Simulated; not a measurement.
# Cu2Br4, a composed functional: a self-consistent calculation at fixed positions

Program: an electronic-structure code (development build), plane waves with its own PAW datasets. The cell is a known structure type with other elements put in, at an estimated volume. It was generated, and needn't be a real material.

## Input

Lengths are in Å, energies in eV and positions fractional. Keys for the starting density, mixing and convergence are left out.

```yaml
crystal:
  lattice:
    - [7.09064209, 0.0, 0.0]
    - [0.0, 6.37954269, 0.0]
    - [0.0, 0.0, 3.72684408]
  atoms:
    - { symbol: Cu, position: [0.0, 0.0, 0.0], spin: 1.0 }
    - { symbol: Cu, position: [0.5, 0.5, 0.5], spin: 1.0 }
    - { symbol: Br, position: [0.359, 0.27, 0.0] }
    - { symbol: Br, position: [0.641, 0.73, 0.0] }
    - { symbol: Br, position: [0.859, 0.23, 0.5] }
    - { symbol: Br, position: [0.141, 0.77, 0.5] }
kpoints:
  mp_grid: { grid: [3, 3, 5], shift: [0, 0, 0] }
magnetization:
  spin_polarized: true
scf:
  occupations: { method: fermi_dirac }
hamiltonian:
  pseudopotentials: { kind: paw }
  xc:
    exchange: pbe
    correlation: pbe
    exx: { coeff: 0.174, omega: 0.134 }
basis:
  ecutwfc: 420
```

## Result

- Free energy: -24388.5686 eV per cell, -4064.7614 eV per atom (its zero depends on the PAW datasets)
- Energy extrapolated to zero smearing: -24388.5680 eV per cell
- Valence electrons: 66
- k-points at the start of the run: 12
- Spin: collinear
- Total spin moment of the cell: about 2.0 μB

Electrons near each atom are the smooth valence density's integral over a sphere (radii in Å: Cu 1.40, Br 1.40). The spheres may overlap, only waves up to 11 Å⁻¹ are summed, and the values aren't ionic charges. The spin moments are the program's own, from other spheres that don't overlap.

| Atom | Electrons | Spin moment, μB |
|---|---|---|
| Cu 1 | 18.05 | 0.52 |
| Cu 2 | 18.05 | 0.52 |
| Br 3 | 6.06 | 0.19 |
| Br 4 | 6.06 | 0.19 |
| Br 5 | 6.06 | 0.19 |
| Br 6 | 6.06 | 0.19 |

Long-wave Fourier components of the smooth valence density, as the integral over the cell of the density times exp(-iG·r), in electrons:

| h k l | d, Å | Re | Im |
|---|---|---|---|
| 1 1 0 | 4.743 | 34.9 | 0.00 |
| 1 -1 0 | 4.743 | 34.9 | 0.00 |
| 2 0 0 | 3.545 | 28.0 | 0.00 |
| 1 0 1 | 3.299 | 21.5 | 0.00 |
| 1 0 -1 | 3.299 | 21.5 | 0.00 |
| 0 1 1 | 3.218 | 28.1 | 0.00 |
| 0 1 -1 | 3.218 | 28.1 | 0.00 |
| 0 2 0 | 3.190 | 17.5 | 0.00 |
| 2 1 0 | 3.099 | 11.6 | 0.00 |
| 2 -1 0 | 3.099 | -11.6 | 0.00 |
| 1 1 1 | 2.930 | -8.33 | 0.00 |
| 1 1 -1 | 2.930 | -8.33 | 0.00 |
| 1 -1 1 | 2.930 | 8.33 | 0.00 |
| 1 -1 -1 | 2.930 | 8.33 | 0.00 |

This state isn't known to be the ground state.
